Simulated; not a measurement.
# Li4In4S8, r2SCAN: a self-consistent calculation at fixed positions

Program: an electronic-structure code (development build), plane waves with its own PAW datasets. The cell is disordered. It was generated, and needn't be a real material.

## Input

Lengths are in Å, energies in eV and positions fractional. Keys for the starting density, mixing and convergence are left out.

```yaml
crystal:
  lattice:
    - [7.201703, 0.120528, -0.251288]
    - [-0.654755, 7.524223, -0.018816]
    - [0.595064, -0.596145, 7.317217]
  atoms:
    - { symbol: Li, position: [0.772992, 0.219203, 0.753857] }
    - { symbol: Li, position: [0.139317, 0.329246, 0.379782] }
    - { symbol: Li, position: [0.250052, 0.805243, 0.434645] }
    - { symbol: Li, position: [0.939416, 0.766562, 0.720449] }
    - { symbol: In, position: [0.572014, 0.565909, 0.843821] }
    - { symbol: In, position: [0.726231, 0.64721, 0.312668] }
    - { symbol: In, position: [0.075103, 0.994365, 0.07551] }
    - { symbol: In, position: [0.622288, 0.956814, 0.060555] }
    - { symbol: S, position: [0.240333, 0.645588, 0.074043] }
    - { symbol: S, position: [0.389584, 0.220369, 0.925791] }
    - { symbol: S, position: [0.53044, 0.280156, 0.330492] }
    - { symbol: S, position: [0.150534, 0.460927, 0.757603] }
    - { symbol: S, position: [0.559408, 0.895743, 0.659682] }
    - { symbol: S, position: [0.13951, 0.102694, 0.674159] }
    - { symbol: S, position: [0.850058, 0.310657, 0.12529] }
    - { symbol: S, position: [0.820872, 0.032987, 0.405156] }
kpoints:
  mp_grid: { grid: [3, 3, 3], shift: [0.0, 0.5, 0.0] }
magnetization:
  spin_polarized: false
scf:
  occupations: { method: fermi_dirac }
  lower_state_search: "off"
hamiltonian:
  pseudopotentials: { kind: paw }
  xc: r2scan
basis:
  ecutwfc: 500
```

## Result

- Free energy: -30515.3391 eV per cell, -1907.2087 eV per atom (its zero depends on the PAW datasets)
- Energy extrapolated to zero smearing: -30515.1751 eV per cell
- Valence electrons: 112
- k-points at the start of the run: 14
- Spin: not polarised

Electrons near each atom are the smooth valence density's integral over a sphere (radii in Å: Li 1.40, In 1.40, S 1.32). The spheres may overlap, only waves up to 11 Å⁻¹ are summed, and the values aren't ionic charges.

| Atom | Electrons |
|---|---|
| Li 1 | 2.37 |
| Li 2 | 2.31 |
| Li 3 | 2.29 |
| Li 4 | 2.33 |
| In 5 | 11.26 |
| In 6 | 11.24 |
| In 7 | 11.23 |
| In 8 | 11.25 |
| S 9 | 5.05 |
| S 10 | 5.01 |
| S 11 | 5.00 |
| S 12 | 5.00 |
| S 13 | 5.09 |
| S 14 | 5.02 |
| S 15 | 5.06 |
| S 16 | 5.04 |

Long-wave Fourier components of the smooth valence density, as the integral over the cell of the density times exp(-iG·r), in electrons:

| h k l | d, Å | Re | Im |
|---|---|---|---|
| 0 1 0 | 7.505 | 8.83 | 4.20 |
| 0 0 1 | 7.330 | 19.7 | -5.20 |
| 1 0 0 | 7.184 | -7.79 | 13.3 |
| 0 1 -1 | 5.489 | 3.33 | 6.66 |
| 1 -1 0 | 5.370 | 16.7 | 5.53 |
| 1 0 1 | 5.233 | 7.42 | -8.66 |
| 1 0 -1 | 5.034 | -15.2 | 2.56 |
| 0 1 1 | 5.029 | 7.76 | -6.36 |
| 1 1 0 | 5.026 | 0.40 | -6.67 |
| 1 -1 1 | 4.534 | -4.46 | 3.94 |
| 1 1 -1 | 4.207 | 4.62 | 0.49 |
| 1 -1 -1 | 4.155 | 5.01 | -0.26 |
| 1 1 1 | 4.086 | 7.70 | -0.13 |
| 0 2 0 | 3.753 | 11.9 | -7.83 |

This state isn't known to be the ground state.
